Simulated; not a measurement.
# RbBa, r2SCANh: a self-consistent calculation at fixed positions

Program: an electronic-structure code (development build), plane waves with its own PAW datasets. The cell is a known structure type with other elements put in, at an estimated volume. It was generated, and needn't be a real material.

## Input

Lengths are in Å, energies in eV and positions fractional. Keys for the starting density, mixing and convergence are left out.

```yaml
crystal:
  lattice:
    - [0.0, 3.559704, 3.559704]
    - [3.559704, 0.0, 3.559704]
    - [3.559704, 3.559704, 0.0]
  atoms:
    - { symbol: Rb, position: [0.0, 0.0, 0.0] }
    - { symbol: Ba, position: [0.5, 0.5, 0.5] }
kpoints:
  mp_grid: { grid: [3, 3, 3], shift: [0, 0, 0] }
magnetization:
  spin_polarized: false
scf:
  occupations: { method: fermi_dirac }
hamiltonian:
  pseudopotentials: { kind: paw }
  xc: r2scanh
basis:
  ecutwfc: 500
```

## Result

The hybrid ran on the mesh above. Its free energy and density were then corrected to a 5×5×5 mesh, by adding the change that an r2SCAN run showed between the two meshes.

- Free energy: -9241.0721 eV per cell, -4620.5360 eV per atom (its zero depends on the PAW datasets)
- Valence electrons: 19
- k-points at the start of the run: 4
- Spin: not polarised

Electrons near each atom are the smooth valence density's integral over a sphere (radii in Å: Rb 1.40, Ba 1.40). The spheres may overlap, only waves up to 11 Å⁻¹ are summed, and the values aren't ionic charges.

| Atom | Electrons |
|---|---|
| Rb 1 | 7.53 |
| Ba 2 | 7.38 |

Long-wave Fourier components of the smooth valence density, as its integral over the cell times exp(-iG·r), in electrons:

| h k l | d, Å | Re | Im |
|---|---|---|---|
| 0 0 1 | 4.110 | 0.35 | 0.00 |
| 0 1 0 | 4.110 | 0.35 | 0.00 |
| 1 0 0 | 4.110 | 0.35 | 0.00 |
| 1 1 1 | 4.110 | 0.35 | 0.00 |
| 0 1 1 | 3.560 | 9.16 | 0.00 |
| 1 0 1 | 3.560 | 9.16 | 0.00 |
| 1 1 0 | 3.560 | 9.16 | 0.00 |
| 0 1 -1 | 2.517 | 5.59 | 0.00 |
| 1 0 -1 | 2.517 | 5.59 | 0.00 |
| 1 1 2 | 2.517 | 5.59 | 0.00 |
| 1 2 1 | 2.517 | 5.59 | 0.00 |
| 1 -1 0 | 2.517 | 5.59 | 0.00 |
| 2 1 1 | 2.517 | 5.59 | 0.00 |
| 0 1 2 | 2.147 | 0.91 | 0.00 |

This state isn't known to be the ground state.
